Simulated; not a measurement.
# MnAl17N18, PBE: a self-consistent calculation at fixed positions

Program: an electronic-structure code (development build), plane waves with its own PAW datasets. The cell is a crystal's, with a point defect. It was generated, and needn't be a real material.

## Input

Lengths are in Å, energies in eV and positions fractional. Keys for the starting density, mixing and convergence are left out.

```yaml
crystal:
  lattice:
    - [9.24622303, 0.0, 0.0]
    - [-4.62311151, 8.00746403, 0.0]
    - [0.0, 0.0, 4.97755006]
  atoms:
    - { symbol: Mn, position: [0.111111111, 0.888888889, 0.0] }
    - { symbol: Al, position: [0.111111111, 0.222222222, 0.0] }
    - { symbol: Al, position: [0.111111111, 0.555555556, 0.0] }
    - { symbol: Al, position: [0.444444444, 0.888888889, 0.0] }
    - { symbol: Al, position: [0.444444444, 0.222222222, 0.0] }
    - { symbol: Al, position: [0.444444444, 0.555555556, 0.0] }
    - { symbol: Al, position: [0.777777778, 0.888888889, 0.0] }
    - { symbol: Al, position: [0.777777778, 0.222222222, 0.0] }
    - { symbol: Al, position: [0.777777778, 0.555555556, 0.0] }
    - { symbol: Al, position: [0.222222222, 0.777777778, 0.5] }
    - { symbol: Al, position: [0.222222222, 0.111111111, 0.5] }
    - { symbol: Al, position: [0.222222222, 0.444444444, 0.5] }
    - { symbol: Al, position: [0.555555556, 0.777777778, 0.5] }
    - { symbol: Al, position: [0.555555556, 0.111111111, 0.5] }
    - { symbol: Al, position: [0.555555556, 0.444444444, 0.5] }
    - { symbol: Al, position: [0.888888889, 0.777777778, 0.5] }
    - { symbol: Al, position: [0.888888889, 0.111111111, 0.5] }
    - { symbol: Al, position: [0.888888889, 0.444444444, 0.5] }
    - { symbol: "N", position: [0.111111111, 0.888888889, 0.379] }
    - { symbol: "N", position: [0.111111111, 0.222222222, 0.379] }
    - { symbol: "N", position: [0.111111111, 0.555555556, 0.379] }
    - { symbol: "N", position: [0.444444444, 0.888888889, 0.379] }
    - { symbol: "N", position: [0.444444444, 0.222222222, 0.379] }
    - { symbol: "N", position: [0.444444444, 0.555555556, 0.379] }
    - { symbol: "N", position: [0.777777778, 0.888888889, 0.379] }
    - { symbol: "N", position: [0.777777778, 0.222222222, 0.379] }
    - { symbol: "N", position: [0.777777778, 0.555555556, 0.379] }
    - { symbol: "N", position: [0.222222222, 0.777777778, 0.879] }
    - { symbol: "N", position: [0.222222222, 0.111111111, 0.879] }
    - { symbol: "N", position: [0.222222222, 0.444444444, 0.879] }
    - { symbol: "N", position: [0.555555556, 0.777777778, 0.879] }
    - { symbol: "N", position: [0.555555556, 0.111111111, 0.879] }
    - { symbol: "N", position: [0.555555556, 0.444444444, 0.879] }
    - { symbol: "N", position: [0.888888889, 0.777777778, 0.879] }
    - { symbol: "N", position: [0.888888889, 0.111111111, 0.879] }
    - { symbol: "N", position: [0.888888889, 0.444444444, 0.879] }
kpoints:
  mp_grid: { grid: [3, 3, 4], shift: [0.0, 0.0, 0.0] }
magnetization:
  spin_polarized: true
  initial_magnetization: 5.0
scf:
  occupations: { method: fermi_dirac, width: 0.0381 }
hamiltonian:
  pseudopotentials: { kind: paw }
  xc: pbe
basis:
  ecutwfc: 420
total_charge: -1
```

## Result

- Free energy: -19983.3077 eV per cell, -555.0919 eV per atom (its zero depends on the PAW datasets)
- Energy extrapolated to zero smearing: -19983.3077 eV per cell
- Valence electrons: 157
- k-points at the start of the run: 10
- Spin: collinear
- Total spin moment of the cell: about -5.0 μB

Electrons near each atom are the smooth valence density's integral over a sphere (radii in Å: Mn 1.40, Al 1.40, N 1.02). The spheres may overlap, only waves up to 11 Å⁻¹ are summed, and the values aren't ionic charges. The spin moments are the program's own, from other spheres that don't overlap.

| Atom | Electrons | Spin moment, μB |
|---|---|---|
| Mn 1 | 15.70 | -3.25 |
| Al 2 | 3.58 | -0.01 |
| Al 3 | 3.58 | -0.01 |
| Al 4 | 3.58 | -0.01 |
| Al 5 | 3.58 | -0.01 |
| Al 6 | 3.56 | 0.00 |
| Al 7 | 3.58 | -0.01 |
| Al 8 | 3.58 | 0.00 |
| Al 9 | 3.58 | -0.01 |
| Al 10 | 3.57 | -0.01 |
| Al 11 | 3.57 | -0.01 |
| Al 12 | 3.57 | 0.00 |
| Al 13 | 3.57 | 0.00 |
| Al 14 | 3.57 | 0.00 |
| Al 15 | 3.57 | 0.00 |
| Al 16 | 3.57 | -0.01 |
| Al 17 | 3.57 | 0.00 |
| Al 18 | 3.57 | 0.00 |
| N 19 | 5.21 | -0.06 |
| N 20 | 5.21 | 0.00 |
| N 21 | 5.21 | 0.00 |
| N 22 | 5.21 | 0.00 |
| N 23 | 5.21 | 0.00 |
| N 24 | 5.22 | 0.00 |
| N 25 | 5.21 | 0.00 |
| N 26 | 5.22 | 0.00 |
| N 27 | 5.21 | 0.00 |
| N 28 | 5.22 | -0.05 |
| N 29 | 5.22 | -0.05 |
| N 30 | 5.22 | -0.01 |
| N 31 | 5.22 | -0.01 |
| N 32 | 5.22 | 0.00 |
| N 33 | 5.22 | -0.01 |
| N 34 | 5.22 | -0.05 |
| N 35 | 5.22 | 0.00 |
| N 36 | 5.22 | 0.00 |

Long-wave Fourier components of the smooth valence density, as its integral over the cell times exp(-iG·r), in electrons:

| h k l | d, Å | Re | Im |
|---|---|---|---|
| 0 1 0 | 8.008 | 9.06 | 7.63 |
| 1 0 0 | 8.008 | 9.06 | -7.63 |
| 1 -1 0 | 8.008 | 2.08 | -11.7 |
| 0 0 1 | 4.978 | 11.3 | 0.08 |
| 1 1 0 | 4.623 | 11.1 | 0.00 |
| 1 -2 0 | 4.623 | -5.57 | -9.64 |
| 2 -1 0 | 4.623 | -5.57 | -9.64 |
| 0 1 1 | 4.227 | 8.35 | 7.04 |
| 0 1 -1 | 4.227 | 8.40 | 7.07 |
| 1 0 1 | 4.227 | 8.40 | -7.07 |
| 1 0 -1 | 4.227 | 8.35 | -7.04 |
| 1 -1 1 | 4.227 | 1.92 | -10.8 |
| 1 -1 -1 | 4.227 | 1.92 | -10.8 |
| 0 2 0 | 4.004 | 1.79 | 10.7 |

This state isn't known to be the ground state.
